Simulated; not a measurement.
# Se4Cl4Hg6, r2SCAN: a self-consistent calculation at fixed positions

Program: an electronic-structure code (development build), plane waves with its own PAW datasets. The cell matches entry 1538505 of the Crystallography Open Database, at 0.977 times its volume per atom.

## Input

Lengths are in Å, energies in eV and positions fractional. Keys for the starting density, mixing and convergence are left out.

```yaml
crystal:
  lattice:
    - [-4.495281, 4.495281, 4.495281]
    - [4.495281, -4.495281, 4.495281]
    - [4.495281, 4.495281, -4.495281]
  atoms:
    - { symbol: Se, position: [0.548, 0.548, 0.548] }
    - { symbol: Se, position: [0.5, 0.0, 0.952] }
    - { symbol: Se, position: [0.952, 0.5, 0.0] }
    - { symbol: Se, position: [0.0, 0.952, 0.5] }
    - { symbol: Cl, position: [0.028, 0.028, 0.028] }
    - { symbol: Cl, position: [0.5, 0.0, 0.472] }
    - { symbol: Cl, position: [0.472, 0.5, 0.0] }
    - { symbol: Cl, position: [0.0, 0.472, 0.5] }
    - { symbol: Hg, position: [0.25, 0.555, 0.305] }
    - { symbol: Hg, position: [0.75, 0.945, 0.195] }
    - { symbol: Hg, position: [0.305, 0.25, 0.555] }
    - { symbol: Hg, position: [0.195, 0.75, 0.945] }
    - { symbol: Hg, position: [0.555, 0.305, 0.25] }
    - { symbol: Hg, position: [0.945, 0.195, 0.75] }
kpoints:
  mp_grid: { grid: [3, 3, 3], shift: [0.5, 0.5, 0.5] }
magnetization:
  spin_polarized: false
scf:
  occupations: { method: gaussian, width: 0.1425 }
  lower_state_search: "off"
hamiltonian:
  pseudopotentials: { kind: paw }
  xc: r2scan
basis:
  ecutwfc: 500
```

## Result

- Free energy: -109221.2967 eV per cell, -7801.5212 eV per atom (its zero depends on the PAW datasets)
- Energy extrapolated to zero smearing: -109221.2967 eV per cell
- Valence electrons: 212
- k-points at the start of the run: 4
- Spin: not polarised

Electrons near each atom are the smooth valence density's integral over a sphere (radii in Å: Se 1.40, Cl 1.28, Hg 1.40). The spheres may overlap, only waves up to 11 Å⁻¹ are summed, and the values aren't ionic charges.

| Atom | Electrons |
|---|---|
| Se 1 | 15.13 |
| Se 2 | 15.13 |
| Se 3 | 15.13 |
| Se 4 | 15.13 |
| Cl 5 | 6.20 |
| Cl 6 | 6.20 |
| Cl 7 | 6.20 |
| Cl 8 | 6.20 |
| Hg 9 | 18.60 |
| Hg 10 | 18.60 |
| Hg 11 | 18.60 |
| Hg 12 | 18.60 |
| Hg 13 | 18.60 |
| Hg 14 | 18.60 |

Long-wave Fourier components of the smooth valence density, as its integral over the cell times exp(-iG·r), in electrons:

| h k l | d, Å | Re | Im |
|---|---|---|---|
| 0 1 -1 | 6.357 | 0.00 | 14.9 |
| 1 0 0 | 6.357 | 0.00 | -14.9 |
| 0 0 1 | 6.357 | 0.00 | -14.9 |
| 0 1 0 | 6.357 | 0.00 | -14.9 |
| 1 0 -1 | 6.357 | 0.00 | -14.9 |
| 1 -1 0 | 6.357 | 0.00 | 14.9 |
| 1 1 -1 | 4.495 | -54.3 | 0.00 |
| 1 -1 1 | 4.495 | -54.3 | 0.00 |
| 1 -1 -1 | 4.495 | -54.3 | 0.00 |
| 0 1 -2 | 3.670 | 15.8 | 28.4 |
| 0 2 -1 | 3.670 | -15.8 | 28.4 |
| 1 0 1 | 3.670 | 15.8 | 28.4 |
| 1 1 0 | 3.670 | 15.8 | 28.4 |
| 1 1 -2 | 3.670 | -15.8 | -28.4 |

This state isn't known to be the ground state.
